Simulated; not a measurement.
# Ca2Ru, PBE: a self-consistent calculation at fixed positions

Program: an electronic-structure code (development build), plane waves with its own PAW datasets. The cell is a known structure type with other elements put in, then strained and with its atoms displaced. It was generated, and needn't be a real material.

## Input

Lengths are in Å, energies in eV and positions fractional. Keys for the starting density, mixing and convergence are left out.

```yaml
crystal:
  lattice:
    - [0.00669, 3.451558, 6.4e-05]
    - [3.450505, 0.00669, 0.001203]
    - [1.726871, 1.729033, -4.97178]
  atoms:
    - { symbol: Ca, position: [0.313031, 0.364047, 0.326145] }
    - { symbol: Ca, position: [0.65106, 0.661624, 0.667886] }
    - { symbol: Ru, position: [0.027367, 0.968286, 0.004253] }
kpoints:
  mp_grid: { grid: [6, 6, 4], shift: [0.0, 0.0, 0.0] }
magnetization:
  spin_polarized: false
scf:
  occupations: { method: gaussian, width: 0.1172 }
  lower_state_search: "off"
hamiltonian:
  pseudopotentials: { kind: paw }
  xc: pbe
basis:
  ecutwfc: 420
```

## Result

- Free energy: -9510.4955 eV per cell, -3170.1652 eV per atom (its zero depends on the PAW datasets)
- Energy extrapolated to zero smearing: -9510.4919 eV per cell
- Valence electrons: 36
- k-points at the start of the run: 76
- Spin: not polarised

Electrons near each atom are the smooth valence density's integral over a sphere (radii in Å: Ca 1.40, Ru 1.40). The spheres may overlap, only waves up to 11 Å⁻¹ are summed, and the values aren't ionic charges.

| Atom | Electrons |
|---|---|
| Ca 1 | 8.83 |
| Ca 2 | 8.79 |
| Ru 3 | 15.05 |

Long-wave Fourier components of the smooth valence density, as its integral over the cell times exp(-iG·r), in electrons:

| h k l | d, Å | Re | Im |
|---|---|---|---|
| 0 0 1 | 4.972 | 5.99 | -0.51 |
| 1 0 0 | 3.261 | 4.42 | -2.46 |
| 1 0 1 | 3.261 | 3.81 | -2.92 |
| 0 1 0 | 3.260 | 3.07 | 2.65 |
| 0 1 1 | 3.259 | 5.15 | 2.12 |
| 0 0 2 | 2.486 | 2.54 | -0.60 |
| 1 1 1 | 2.445 | 17.0 | 0.47 |
| 1 -1 0 | 2.436 | 16.2 | -1.06 |
| 0 1 -1 | 2.391 | 16.2 | 0.81 |
| 1 0 -1 | 2.391 | 16.4 | -0.25 |
| 1 0 2 | 2.391 | 16.2 | -0.35 |
| 0 1 2 | 2.390 | 16.4 | 0.71 |
| 1 1 0 | 2.195 | 3.21 | 0.07 |
| 1 1 2 | 2.194 | 2.20 | -0.48 |

This state isn't known to be the ground state.
